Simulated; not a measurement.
# CoBr2, BLYP: a self-consistent calculation at fixed positions

Program: an electronic-structure code (development build), plane waves with its own PAW datasets. The cell is strained, with displaced atoms. It was generated, and needn't be a real material.

## Input

Lengths are in Å, energies in eV and positions fractional. Keys for the starting density, mixing and convergence are left out.

```yaml
crystal:
  lattice:
    - [1.799908, 3.115313, -0.057901]
    - [-1.821891, 3.128005, -0.031709]
    - [-0.043559, -0.08604, 5.965811]
  atoms:
    - { symbol: Co, position: [0.009295, 0.982408, 0.977542] }
    - { symbol: Br, position: [0.311765, 0.314603, 0.234275] }
    - { symbol: Br, position: [0.732775, 0.623427, 0.74321] }
kpoints:
  mp_grid: { grid: [6, 6, 3], shift: [0.0, 0.0, 0.0] }
magnetization:
  spin_polarized: false
scf:
  occupations: { method: gaussian, width: 0.0411 }
  lower_state_search: "off"
hamiltonian:
  pseudopotentials: { kind: paw }
  xc: blyp
basis:
  ecutwfc: 420
```

## Result

- Free energy: -10724.1699 eV per cell, -3574.7233 eV per atom (its zero depends on the PAW datasets)
- Energy extrapolated to zero smearing: -10724.1675 eV per cell
- Valence electrons: 31
- k-points at the start of the run: 56
- Spin: not polarised

Electrons near each atom are the smooth valence density's integral over a sphere (radii in Å: Co 1.39, Br 1.40). The spheres may overlap, only waves up to 11 Å⁻¹ are summed, and the values aren't ionic charges.

| Atom | Electrons |
|---|---|
| Co 1 | 16.43 |
| Br 2 | 6.10 |
| Br 3 | 6.12 |

Long-wave Fourier components of the smooth valence density, as the integral over the cell of the density times exp(-iG·r), in electrons:

| h k l | d, Å | Re | Im |
|---|---|---|---|
| 0 0 1 | 5.963 | 15.7 | 2.19 |
| 0 1 0 | 3.142 | 9.37 | 0.74 |
| 1 0 0 | 3.122 | 11.3 | -0.54 |
| 1 1 0 | 3.121 | 8.77 | 0.45 |
| 0 0 2 | 2.982 | 6.50 | 2.72 |
| 1 1 -1 | 2.798 | 8.26 | -1.02 |
| 1 0 -1 | 2.797 | 16.5 | -3.39 |
| 0 1 -1 | 2.782 | 16.0 | 0.10 |
| 0 1 1 | 2.778 | 7.73 | 1.92 |
| 1 0 1 | 2.736 | 7.35 | 1.33 |
| 1 1 1 | 2.733 | 15.2 | 2.74 |
| 1 1 -2 | 2.188 | 11.5 | -2.50 |
| 1 0 -2 | 2.186 | 10.4 | -3.66 |
| 0 1 -2 | 2.165 | 11.5 | -1.70 |

This state isn't known to be the ground state. Spin polarisation was switched off, and a magnetic state may lie much lower.
